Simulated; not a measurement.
# Al6Ni4La2, PBE: a self-consistent calculation at fixed positions

Program: an electronic-structure code (development build), plane waves with its own PAW datasets. The cell is strained, with displaced atoms. It was generated, and needn't be a real material.

## Input

Lengths are in Å, energies in eV and positions fractional. Keys for the starting density, mixing and convergence are left out.

```yaml
crystal:
  lattice:
    - [5.11641, 3.994279, -0.178349]
    - [5.254676, -4.173828, -0.101911]
    - [0.141532, 0.050127, -5.168851]
  atoms:
    - { symbol: Al, position: [0.493095, 0.898734, 0.738673] }
    - { symbol: Al, position: [0.509277, 0.11748, 0.216581] }
    - { symbol: Al, position: [0.933363, 0.475067, 0.274796] }
    - { symbol: Al, position: [0.095866, 0.521676, 0.761962] }
    - { symbol: Ni, position: [0.203834, 0.212936, 0.990879], spin: 2.0 }
    - { symbol: Ni, position: [0.817175, 0.806091, 0.50961], spin: 2.0 }
    - { symbol: Ni, position: [0.799025, 0.79996, 0.988737], spin: 2.0 }
    - { symbol: Ni, position: [0.197063, 0.198251, 0.520155], spin: 2.0 }
    - { symbol: Al, position: [0.049562, 0.962335, 0.726437] }
    - { symbol: Al, position: [0.934562, 0.069794, 0.249363] }
    - { symbol: La, position: [0.652653, 0.348079, 0.764615] }
    - { symbol: La, position: [0.341513, 0.65918, 0.258886] }
kpoints:
  mp_grid: { grid: [3, 3, 4], shift: [0.5, 0.0, 0.5] }
magnetization:
  spin_polarized: true
scf:
  occupations: { method: fermi_dirac }
hamiltonian:
  pseudopotentials: { kind: paw }
  xc: pbe
basis:
  ecutwfc: 420
```

## Result

- Free energy: -39090.5313 eV per cell, -3257.5443 eV per atom (its zero depends on the PAW datasets)
- Energy extrapolated to zero smearing: -39090.4295 eV per cell
- Valence electrons: 112
- k-points at the start of the run: 18
- Spin: collinear, with every site's spin moment under 0.01 μB

Electrons near each atom are the smooth valence density's integral over a sphere (radii in Å: Al 1.40, Ni 1.38, La 1.40). The spheres may overlap, only waves up to 11 Å⁻¹ are summed, and the values aren't ionic charges.

| Atom | Electrons |
|---|---|
| Al 1 | 2.19 |
| Al 2 | 2.20 |
| Al 3 | 2.19 |
| Al 4 | 2.25 |
| Ni 5 | 17.85 |
| Ni 6 | 17.82 |
| Ni 7 | 17.71 |
| Ni 8 | 17.85 |
| Al 9 | 2.42 |
| Al 10 | 2.29 |
| La 11 | 8.24 |
| La 12 | 8.21 |

Long-wave Fourier components of the smooth valence density, as its integral over the cell times exp(-iG·r), in electrons:

| h k l | d, Å | Re | Im |
|---|---|---|---|
| 0 1 0 | 6.523 | 13.9 | -0.93 |
| 1 0 0 | 6.304 | 16.2 | -0.92 |
| 1 1 0 | 5.177 | -38.8 | 2.95 |
| 0 0 1 | 5.162 | 0.21 | 5.16 |
| 1 0 1 | 4.094 | -9.89 | 2.33 |
| 0 1 1 | 4.084 | 6.04 | 0.10 |
| 1 -1 0 | 4.082 | 54.4 | 0.29 |
| 0 1 -1 | 4.013 | -9.94 | -2.69 |
| 1 0 -1 | 3.901 | 3.93 | -0.33 |
| 1 1 1 | 3.760 | -2.13 | -3.52 |
| 1 1 -1 | 3.559 | -3.08 | 3.91 |
| 0 2 0 | 3.261 | -47.0 | 2.50 |
| 1 -1 1 | 3.234 | 7.69 | 6.08 |
| 1 2 0 | 3.220 | -48.3 | 3.53 |

This state isn't known to be the ground state.
